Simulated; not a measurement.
# Fe2, PBE: a self-consistent calculation at fixed positions

Program: an electronic-structure code (development build), plane waves with its own PAW datasets. The cell is a known structure type with other elements put in, at an estimated volume. It was generated, and needn't be a real material.

## Input

Lengths are in Å, energies in eV and positions fractional. Keys for the starting density, mixing and convergence are left out.

```yaml
crystal:
  lattice:
    - [2.5509669, 0.0, 0.0]
    - [0.0, 2.5509669, 0.0]
    - [0.0, 0.0, 3.60761199]
  atoms:
    - { symbol: Fe, position: [0.0, 0.0, 0.0], spin: 3.09, spin_axis: [-0.38293, -0.91367, -0.13629] }
    - { symbol: Fe, position: [0.5, 0.5, 0.5], spin: 3.09, spin_axis: [0.90573, 0.10644, 0.41028] }
kpoints:
  mp_grid: { grid: [7, 7, 5], shift: [0.5, 0.5, 0.0] }
magnetization:
  noncollinear: true
  spin_orbit: false
scf:
  occupations: { method: fermi_dirac }
hamiltonian:
  pseudopotentials: { kind: paw }
  xc: pbe
basis:
  ecutwfc: 420
```

## Result

The moments were held by a constraint that the input above leaves out: spin_locking {"lock_directions": true}.

- Free energy: -8960.7237 eV per cell, -4480.3619 eV per atom (its zero depends on the PAW datasets)
- Energy extrapolated to zero smearing: -8960.6728 eV per cell
- Valence electrons: 32
- k-points at the start of the run: 30
- Spin: spinor wavefunctions
- Total spin moment of the cell: about (1.0, -1.5, 0.5) μB

Electrons near each atom are the smooth valence density's integral over a sphere (radii in Å: Fe 1.40). The spheres may overlap, only waves up to 11 Å⁻¹ are summed, and the values aren't ionic charges. The spin moments are the program's own, under a smooth weight round each atom that overlaps its neighbours', so an atom can show some of a neighbour's spin and they needn't add up to the total.

| Atom | Electrons | Spin moment (x, y, z), μB |
|---|---|---|
| Fe 1 | 15.92 | -0.66, -1.65, -0.23 |
| Fe 2 | 15.92 | 1.62, 0.16, 0.74 |

Long-wave Fourier components of the smooth valence density, as its integral over the cell times exp(-iG·r), in electrons:

| h k l | d, Å | Re | Im |
|---|---|---|---|
| 0 1 1 | 2.083 | 17.3 | 0.00 |
| 0 1 -1 | 2.083 | 17.3 | 0.00 |
| 1 0 1 | 2.083 | 17.3 | 0.00 |
| 1 0 -1 | 2.083 | 17.3 | 0.00 |
| 0 0 2 | 1.804 | 15.0 | 0.00 |
| 1 1 0 | 1.804 | 14.9 | 0.00 |
| 1 -1 0 | 1.804 | 14.9 | 0.00 |
| 1 1 2 | 1.276 | 9.02 | 0.00 |
| 1 1 -2 | 1.276 | 9.02 | 0.00 |
| 1 -1 2 | 1.276 | 9.02 | 0.00 |
| 1 -1 -2 | 1.276 | 9.02 | 0.00 |
| 0 2 0 | 1.276 | 9.05 | 0.00 |
| 2 0 0 | 1.276 | 9.05 | 0.00 |
| 0 1 3 | 1.088 | 6.26 | 0.00 |
